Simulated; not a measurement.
# Co4Eu2Ga6N, r2SCAN +U: a self-consistent calculation at fixed positions

Program: an electronic-structure code (development build), plane waves with its own PAW datasets. The cell is a crystal's, with a point defect. It was generated, and needn't be a real material.

## Input

Lengths are in Å, energies in eV and positions fractional. Keys for the starting density, mixing and convergence are left out.

```yaml
crystal:
  lattice:
    - [5.131046, 4.024381, -0.043678]
    - [5.205124, -4.121912, 0.067752]
    - [-0.012341, 0.075209, -5.260504]
  atoms:
    - { symbol: Co, position: [0.212888, 0.212848, 0.003279] }
    - { symbol: Co, position: [0.788693, 0.792362, 0.499792] }
    - { symbol: Co, position: [0.793012, 0.796465, 0.003133] }
    - { symbol: Co, position: [0.20798, 0.202759, 0.512794] }
    - { symbol: Eu, position: [0.333581, 0.662889, 0.753265] }
    - { symbol: Eu, position: [0.661364, 0.340734, 0.25325] }
    - { symbol: Ga, position: [0.548036, 0.084338, 0.743538] }
    - { symbol: Ga, position: [0.447558, 0.927097, 0.253305] }
    - { symbol: Ga, position: [0.077698, 0.552587, 0.24909] }
    - { symbol: Ga, position: [0.924257, 0.453534, 0.754611] }
    - { symbol: Ga, position: [0.934924, 0.065975, 0.742467] }
    - { symbol: Ga, position: [0.06209, 0.94256, 0.252639] }
    - { symbol: "N", position: [0.01093, 0.116419, 0.495842] }
kpoints:
  mp_grid: { grid: [3, 3, 4], shift: [0.0, 0.5, 0.0] }
magnetization:
  spin_polarized: false
scf:
  occupations: { method: fermi_dirac, width: 0.0141 }
hamiltonian:
  pseudopotentials: { kind: paw }
  xc: r2scan
  hubbard:
    projectors: all-electron-ortho-atomic
    sites:
      - { species: Co, l: d, u_eff: 6.09 }
      - { species: Eu, l: f, u_eff: 6.86 }
basis:
  ecutwfc: 500
```

## Result

- Free energy: -61174.9245 eV per cell, -4705.7634 eV per atom (its zero depends on the PAW datasets)
- Energy extrapolated to zero smearing: -61174.9227 eV per cell
- Valence electrons: 185
- k-points at the start of the run: 19
- Spin: not polarised

Electrons near each atom are the smooth valence density's integral over a sphere (radii in Å: Co 1.39, Eu 1.40, Ga 1.40, N 1.02). The spheres may overlap, only waves up to 11 Å⁻¹ are summed, and the values aren't ionic charges.

| Atom | Electrons |
|---|---|
| Co 1 | 16.67 |
| Co 2 | 16.68 |
| Co 3 | 16.67 |
| Co 4 | 18.16 |
| Eu 5 | 14.48 |
| Eu 6 | 14.48 |
| Ga 7 | 12.19 |
| Ga 8 | 12.20 |
| Ga 9 | 12.17 |
| Ga 10 | 12.19 |
| Ga 11 | 13.92 |
| Ga 12 | 13.09 |
| N 13 | 6.12 |

Eigenvalues of the Hubbard occupation matrices (for one spin):

- Co 1 3d: 0.19 0.91 0.92 0.95 0.96
- Co 2 3d: 0.18 0.91 0.92 0.96 0.97
- Co 3 3d: 0.21 0.91 0.92 0.95 0.96
- Co 4 3d: 0.43 0.86 0.89 0.90 0.94
- Eu 5 4f: 0.01 0.01 0.01 0.01 1.00 1.00 1.00
- Eu 6 4f: 0.00 0.01 0.01 0.01 1.00 1.00 1.00

Long-wave Fourier components of the smooth valence density, as its integral over the cell times exp(-iG·r), in electrons:

| h k l | d, Å | Re | Im |
|---|---|---|---|
| 0 1 0 | 6.454 | 25.2 | -3.93 |
| 1 0 0 | 6.340 | 25.7 | -0.89 |
| 0 0 1 | 5.259 | -5.33 | 0.42 |
| 1 1 0 | 5.167 | -31.9 | -2.04 |
| 0 1 -1 | 4.127 | -10.3 | 3.36 |
| 1 0 1 | 4.086 | -6.70 | -0.18 |
| 1 -1 0 | 4.071 | 23.3 | 1.65 |
| 0 1 1 | 4.028 | 0.29 | 2.58 |
| 1 0 -1 | 4.010 | -0.66 | -0.66 |
| 1 1 -1 | 3.694 | -3.07 | 4.86 |
| 1 1 1 | 3.678 | -3.74 | 3.66 |
| 1 -1 1 | 3.264 | -27.8 | -1.95 |
| 0 2 0 | 3.227 | -14.2 | -4.78 |
| 1 2 0 | 3.194 | -26.9 | -3.82 |

This state isn't known to be the ground state.
